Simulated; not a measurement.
# O6B2Sc2, a composed functional: a self-consistent calculation at fixed positions

Program: an electronic-structure code (development build), plane waves with its own PAW datasets. The cell is strained, with displaced atoms. It was generated, and needn't be a real material.

## Input

Lengths are in Å, energies in eV and positions fractional. Keys for the starting density, mixing and convergence are left out.

```yaml
crystal:
  lattice:
    - [4.851697, -0.001489, -0.046249]
    - [-2.427138, 4.243079, 0.022926]
    - [-2.475833, 1.41461, 5.22066]
  atoms:
    - { symbol: O, position: [0.971349, 0.716268, 0.760113] }
    - { symbol: O, position: [0.29406, 0.450448, 0.779289] }
    - { symbol: O, position: [0.524249, 0.013905, 0.740482] }
    - { symbol: O, position: [0.057849, 0.261482, 0.270642] }
    - { symbol: O, position: [0.762103, 0.511646, 0.233954] }
    - { symbol: O, position: [0.431734, 0.95148, 0.224172] }
    - { symbol: B, position: [0.293029, 0.753613, 0.77446] }
    - { symbol: B, position: [0.728667, 0.236968, 0.260054] }
    - { symbol: Sc, position: [0.970815, 0.014031, 0.017813] }
    - { symbol: Sc, position: [0.466451, 0.512705, 0.502619] }
kpoints:
  mp_grid: { grid: [3, 3, 2], shift: [0, 0, 0] }
magnetization:
  spin_polarized: false
scf:
  occupations: { method: fermi_dirac }
hamiltonian:
  pseudopotentials: { kind: paw }
  xc: { preset: r2scan0, exx: 0.147 }
basis:
  ecutwfc: 500
```

## Result

The hybrid ran on the mesh above. Its free energy and density were then corrected to a 5×5×4 mesh, by adding the change that an r2SCAN run showed between the two meshes.

- Free energy: -8018.0956 eV per cell, -801.8096 eV per atom (its zero depends on the PAW datasets)
- Valence electrons: 64
- k-points at the start of the run: 10
- Spin: not polarised

Electrons near each atom are the smooth valence density's integral over a sphere (radii in Å: O 0.95, B 1.15, Sc 1.40). The spheres may overlap, only waves up to 11 Å⁻¹ are summed, and the values aren't ionic charges.

| Atom | Electrons |
|---|---|
| O 1 | 5.83 |
| O 2 | 5.89 |
| O 3 | 6.09 |
| O 4 | 5.88 |
| O 5 | 6.07 |
| O 6 | 5.89 |
| B 7 | 5.52 |
| B 8 | 5.39 |
| Sc 9 | 9.56 |
| Sc 10 | 9.73 |

Long-wave Fourier components of the smooth valence density, as the integral over the cell of the density times exp(-iG·r), in electrons:

| h k l | d, Å | Re | Im |
|---|---|---|---|
| 0 0 1 | 5.197 | 1.91 | -0.72 |
| 0 1 0 | 4.094 | -1.40 | -0.24 |
| 1 -1 -1 | 4.084 | 0.16 | -1.47 |
| 1 0 0 | 4.048 | -1.48 | -2.34 |
| 1 0 -1 | 3.730 | 5.69 | 5.07 |
| 0 1 1 | 3.726 | 4.09 | -1.04 |
| 1 -1 0 | 3.681 | 4.86 | 2.79 |
| 1 -1 -2 | 2.885 | 21.2 | 3.29 |
| 0 1 -1 | 2.870 | 18.6 | 0.95 |
| 1 0 1 | 2.837 | 16.5 | -0.85 |
| 0 0 2 | 2.598 | -15.0 | -0.61 |
| 1 0 -2 | 2.526 | -1.43 | -0.45 |
| 0 1 2 | 2.512 | 1.91 | -3.31 |
| 1 -1 1 | 2.487 | -0.64 | -0.38 |

This state isn't known to be the ground state.
